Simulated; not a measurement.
# Pt3S3Cs2, r2SCAN: a self-consistent calculation at fixed positions

Program: an electronic-structure code (development build), plane waves with its own PAW datasets. The cell is a crystal's, with a point defect. It was generated, and needn't be a real material.

## Input

Lengths are in Å, energies in eV and positions fractional. Keys for the starting density, mixing and convergence are left out.

```yaml
crystal:
  lattice:
    - [-5.582252, 0.004075, 3.460757]
    - [5.425608, -0.045101, 3.194535]
    - [-0.109114, 6.888674, 3.283988]
  atoms:
    - { symbol: Pt, position: [0.973193, 0.992536, 0.96255] }
    - { symbol: S, position: [0.703426, 0.046731, 0.229578] }
    - { symbol: S, position: [0.250305, 0.953586, 0.783598] }
    - { symbol: S, position: [0.013589, 0.684689, 0.22425] }
    - { symbol: Pt, position: [0.016246, 0.553571, 0.000526] }
    - { symbol: Pt, position: [0.487572, 0.043594, 0.03493] }
    - { symbol: Cs, position: [0.705905, 0.689366, 0.709579] }
    - { symbol: Cs, position: [0.364759, 0.362307, 0.293037] }
kpoints:
  mp_grid: { grid: [4, 4, 3], shift: [0.0, 0.0, 0.0] }
magnetization:
  spin_polarized: false
scf:
  occupations: { method: fermi_dirac }
  lower_state_search: "off"
hamiltonian:
  pseudopotentials: { kind: paw }
  xc: r2scan
basis:
  ecutwfc: 500
```

## Result

- Free energy: -51702.0234 eV per cell, -6462.7529 eV per atom (its zero depends on the PAW datasets)
- Energy extrapolated to zero smearing: -51701.9880 eV per cell
- Valence electrons: 90
- k-points at the start of the run: 26
- Spin: not polarised

Electrons near each atom are the smooth valence density's integral over a sphere (radii in Å: Pt 1.40, S 1.32, Cs 1.40). The spheres may overlap, only waves up to 11 Å⁻¹ are summed, and the values aren't ionic charges.

| Atom | Electrons |
|---|---|
| Pt 1 | 17.07 |
| S 2 | 5.33 |
| S 3 | 5.70 |
| S 4 | 5.65 |
| Pt 5 | 17.30 |
| Pt 6 | 16.86 |
| Cs 7 | 6.70 |
| Cs 8 | 6.69 |

Long-wave Fourier components of the smooth valence density, as its integral over the cell times exp(-iG·r), in electrons:

| h k l | d, Å | Re | Im |
|---|---|---|---|
| 0 0 1 | 6.909 | 46.9 | -4.93 |
| 1 -1 0 | 5.499 | -7.93 | -12.4 |
| 1 0 0 | 5.371 | 12.5 | 0.56 |
| 1 0 1 | 5.347 | 14.6 | 4.90 |
| 0 1 0 | 5.197 | 16.3 | 6.71 |
| 0 1 1 | 5.141 | 8.19 | 5.96 |
| 1 -1 1 | 4.322 | -13.6 | 2.09 |
| 1 -1 -1 | 4.283 | -18.6 | -16.1 |
| 1 0 -1 | 3.621 | 15.0 | -5.49 |
| 1 0 2 | 3.599 | 17.2 | 8.40 |
| 0 1 -1 | 3.578 | 20.3 | -0.95 |
| 0 1 2 | 3.524 | 10.8 | -0.85 |
| 0 0 2 | 3.454 | 18.3 | -0.10 |
| 1 1 1 | 3.325 | 4.18 | 14.6 |

This state isn't known to be the ground state.
